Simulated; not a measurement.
# K4Ag2As2, a composed functional: a self-consistent calculation at fixed positions

Program: an electronic-structure code (development build), plane waves with its own PAW datasets. The cell is strained, with displaced atoms. It was generated, and needn't be a real material.

## Input

Lengths are in Å, energies in eV and positions fractional. Keys for the starting density, mixing and convergence are left out.

```yaml
crystal:
  lattice:
    - [5.162019, 4.019777, -0.015002]
    - [5.164721, -4.023195, 6.8e-05]
    - [0.008972, 0.011455, -6.017776]
  atoms:
    - { symbol: K, position: [0.665624, 0.9957, 0.760215] }
    - { symbol: K, position: [0.298507, 0.030106, 0.289228] }
    - { symbol: K, position: [0.957214, 0.701584, 0.272437] }
    - { symbol: K, position: [0.031768, 0.31914, 0.778968] }
    - { symbol: Ag, position: [0.498903, 0.464464, 0.978532] }
    - { symbol: Ag, position: [0.496106, 0.506431, 0.491133] }
    - { symbol: As, position: [0.233925, 0.736837, 0.75449] }
    - { symbol: As, position: [0.793102, 0.211343, 0.247582] }
kpoints:
  mp_grid: { grid: [3, 3, 3], shift: [0.5, 0.5, 0.0] }
magnetization:
  spin_polarized: false
scf:
  occupations: { method: fermi_dirac }
  lower_state_search: "off"
hamiltonian:
  pseudopotentials: { kind: paw }
  xc: { exchange: { rpw86: 0.56, b88: 0.44 }, correlation: lda }
basis:
  ecutwfc: 420
```

## Result

- Free energy: -31472.3291 eV per cell, -3934.0411 eV per atom (its zero depends on the PAW datasets)
- Energy extrapolated to zero smearing: -31472.3288 eV per cell
- Valence electrons: 104
- k-points at the start of the run: 14
- Spin: not polarised

Electrons near each atom are the smooth valence density's integral over a sphere (radii in Å: K 1.40, Ag 1.40, As 1.40). The spheres may overlap, only waves up to 11 Å⁻¹ are summed, and the values aren't ionic charges.

| Atom | Electrons |
|---|---|
| K 1 | 7.85 |
| K 2 | 7.85 |
| K 3 | 7.85 |
| K 4 | 7.86 |
| Ag 5 | 18.08 |
| Ag 6 | 18.06 |
| As 7 | 14.08 |
| As 8 | 14.01 |

Long-wave Fourier components of the smooth valence density, as the integral over the cell of the density times exp(-iG·r), in electrons:

| h k l | d, Å | Re | Im |
|---|---|---|---|
| 0 1 0 | 6.348 | -22.3 | -3.66 |
| 1 0 0 | 6.343 | -20.7 | -1.11 |
| 0 0 1 | 6.018 | -0.57 | 1.46 |
| 1 1 0 | 5.163 | 43.4 | 5.54 |
| 1 0 1 | 4.376 | 16.4 | -3.14 |
| 0 1 -1 | 4.370 | 12.5 | 0.12 |
| 0 1 1 | 4.364 | -14.2 | -11.2 |
| 1 0 -1 | 4.355 | -14.9 | 6.12 |
| 1 -1 0 | 4.021 | 1.61 | 2.57 |
| 1 1 1 | 3.924 | -3.09 | 3.89 |
| 1 1 -1 | 3.913 | 3.72 | 3.44 |
| 1 -1 1 | 3.349 | -15.9 | -3.80 |
| 1 -1 -1 | 3.338 | 13.8 | 3.19 |
| 0 2 0 | 3.174 | 7.88 | -2.63 |

This state isn't known to be the ground state.
